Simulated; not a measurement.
# Au3Zn3La3, a composed functional: a self-consistent calculation at fixed positions

Program: an electronic-structure code (development build), plane waves with its own PAW datasets. The cell is a known structure type with other elements put in, then strained and with its atoms displaced. It was generated, and needn't be a real material.

## Input

Lengths are in Å, energies in eV and positions fractional. Keys for the starting density, mixing and convergence are left out.

```yaml
crystal:
  lattice:
    - [7.572283, -0.07688, 0.153726]
    - [-3.852722, 6.668194, 0.05039]
    - [0.085846, 0.082056, 4.085639]
  atoms:
    - { symbol: Au, position: [0.993107, 0.988534, 0.49555] }
    - { symbol: Zn, position: [0.266729, 0.00434, 0.983983] }
    - { symbol: Zn, position: [0.728734, 0.738813, 0.010389] }
    - { symbol: Zn, position: [0.989257, 0.236783, 0.989699] }
    - { symbol: Au, position: [0.343729, 0.662526, 0.994719] }
    - { symbol: Au, position: [0.680663, 0.33592, 0.017354] }
    - { symbol: La, position: [0.57525, 0.98496, 0.547637] }
    - { symbol: La, position: [0.410957, 0.384593, 0.532114] }
    - { symbol: La, position: [0.002196, 0.611236, 0.549161] }
kpoints:
  mp_grid: { grid: [2, 2, 3], shift: [0, 0, 0] }
magnetization:
  spin_polarized: false
scf:
  occupations: { method: fermi_dirac }
hamiltonian:
  pseudopotentials: { kind: paw }
  xc: { exchange: pbe, correlation: pbe, exx: { coeff: 0.152 } }
basis:
  ecutwfc: 420
```

## Result

The hybrid ran on the mesh above. Its free energy and density were then corrected to a 3×3×5 mesh, by adding the change that a PBE run showed between the two meshes.

- Free energy: -68166.5261 eV per cell, -7574.0585 eV per atom (its zero depends on the PAW datasets)
- Valence electrons: 126
- k-points at the start of the run: 8
- Spin: not polarised

Electrons near each atom are the smooth valence density's integral over a sphere (radii in Å: Au 1.40, Zn 1.40, La 1.40). The spheres may overlap, only waves up to 11 Å⁻¹ are summed, and the values aren't ionic charges.

| Atom | Electrons |
|---|---|
| Au 1 | 17.89 |
| Zn 2 | 11.23 |
| Zn 3 | 11.22 |
| Zn 4 | 11.13 |
| Au 5 | 18.00 |
| Au 6 | 17.99 |
| La 7 | 8.24 |
| La 8 | 8.23 |
| La 9 | 8.23 |

Long-wave Fourier components of the smooth valence density, as its integral over the cell times exp(-iG·r), in electrons:

| h k l | d, Å | Re | Im |
|---|---|---|---|
| 1 -1 0 | 6.632 | 5.22 | -0.66 |
| 0 1 0 | 6.625 | 6.05 | 1.51 |
| 1 0 0 | 6.511 | 2.41 | 1.95 |
| 0 0 1 | 4.081 | 26.1 | 4.39 |
| 1 -2 0 | 3.850 | 24.9 | -8.52 |
| 2 -1 0 | 3.783 | 23.0 | 5.95 |
| 1 1 0 | 3.779 | 24.6 | -10.1 |
| 1 0 1 | 3.548 | -12.6 | 1.36 |
| 0 1 1 | 3.538 | -16.1 | -0.76 |
| 1 -1 1 | 3.502 | -15.7 | 1.50 |
| 1 -1 -1 | 3.450 | -13.7 | 5.19 |
| 0 1 -1 | 3.414 | -14.1 | -2.15 |
| 1 0 -1 | 3.374 | -18.2 | 1.49 |
| 2 -2 0 | 3.316 | -1.88 | 3.01 |

This state isn't known to be the ground state.
